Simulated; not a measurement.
# S2O8Mn2, PBE +U: a self-consistent calculation at fixed positions

Program: an electronic-structure code (development build), plane waves with its own PAW datasets. The cell matches entry 1538523 of the Crystallography Open Database, at 0.972 times its volume per atom.

## Input

Lengths are in Å, energies in eV and positions fractional. Keys for the starting density, mixing and convergence are left out.

```yaml
crystal:
  lattice:
    - [2.60843537, 3.98471065, 0.0]
    - [2.60843537, -3.98471065, 0.0]
    - [0.0, 0.0, -6.7828234]
  atoms:
    - { symbol: S, position: [0.35, 0.65, 0.75] }
    - { symbol: S, position: [0.65, 0.35, 0.25] }
    - { symbol: O, position: [0.25, 0.75, 0.942] }
    - { symbol: O, position: [0.75, 0.25, 0.442] }
    - { symbol: O, position: [0.75, 0.25, 0.058] }
    - { symbol: O, position: [0.25, 0.75, 0.558] }
    - { symbol: Mn, position: [0.0, 0.0, 0.0], spin: 4.5 }
    - { symbol: Mn, position: [0.0, 0.0, 0.5], spin: -4.5 }
    - { symbol: O, position: [0.719, 0.781, 0.75] }
    - { symbol: O, position: [0.281, 0.219, 0.25] }
    - { symbol: O, position: [0.781, 0.719, 0.25] }
    - { symbol: O, position: [0.219, 0.281, 0.75] }
kpoints:
  mp_grid: { grid: [4, 4, 3], shift: [0.0, 0.0, 0.5] }
magnetization:
  spin_polarized: true
scf:
  occupations: { method: cold, width: 0.0169 }
  lower_state_search: "off"
hamiltonian:
  pseudopotentials: { kind: paw }
  xc: pbe
  hubbard:
    projectors: all-electron-ortho-atomic
    sites: [{ species: Mn, l: d, u_eff: 4.58 }]
basis:
  ecutwfc: 420
```

## Result

- Free energy: -14135.6157 eV per cell, -1177.9680 eV per atom (its zero depends on the PAW datasets)
- Energy extrapolated to zero smearing: -14135.6157 eV per cell
- Valence electrons: 90
- k-points at the start of the run: 17
- Spin: collinear
- Total spin moment of the cell: about 0.0 μB

Electrons near each atom are the smooth valence density's integral over a sphere (radii in Å: S 1.32, O 0.95, Mn 1.40). The spheres may overlap, only waves up to 11 Å⁻¹ are summed, and the values aren't ionic charges. The spin moments are the program's own, from other spheres that don't overlap.

| Atom | Electrons | Spin moment, μB |
|---|---|---|
| S 1 | 8.54 | 0.00 |
| S 2 | 8.54 | 0.00 |
| O 3 | 5.88 | 0.00 |
| O 4 | 5.88 | 0.00 |
| O 5 | 5.88 | 0.00 |
| O 6 | 5.88 | 0.00 |
| Mn 7 | 14.30 | 4.10 |
| Mn 8 | 14.30 | -4.10 |
| O 9 | 5.82 | 0.00 |
| O 10 | 5.82 | 0.00 |
| O 11 | 5.82 | 0.00 |
| O 12 | 5.82 | 0.00 |

Long-wave Fourier components of the smooth valence density, as its integral over the cell times exp(-iG·r), in electrons:

| h k l | d, Å | Re | Im |
|---|---|---|---|
| 0 1 0 | 4.365 | 20.0 | 0.00 |
| 1 0 0 | 4.365 | 20.0 | 0.00 |
| 1 -1 0 | 3.985 | 19.8 | 0.00 |
| 0 1 1 | 3.671 | -11.8 | 0.00 |
| 0 1 -1 | 3.671 | 11.8 | 0.00 |
| 1 0 1 | 3.671 | 11.8 | 0.00 |
| 1 0 -1 | 3.671 | -11.8 | 0.00 |
| 1 -1 1 | 3.436 | -12.4 | 0.00 |
| 1 -1 -1 | 3.436 | 12.4 | 0.00 |
| 0 0 2 | 3.391 | 11.7 | 0.00 |
| 0 1 2 | 2.678 | 21.4 | 0.00 |
| 0 1 -2 | 2.678 | 21.4 | 0.00 |
| 1 0 2 | 2.678 | 21.4 | 0.00 |
| 1 0 -2 | 2.678 | 21.4 | 0.00 |

This state isn't known to be the ground state.
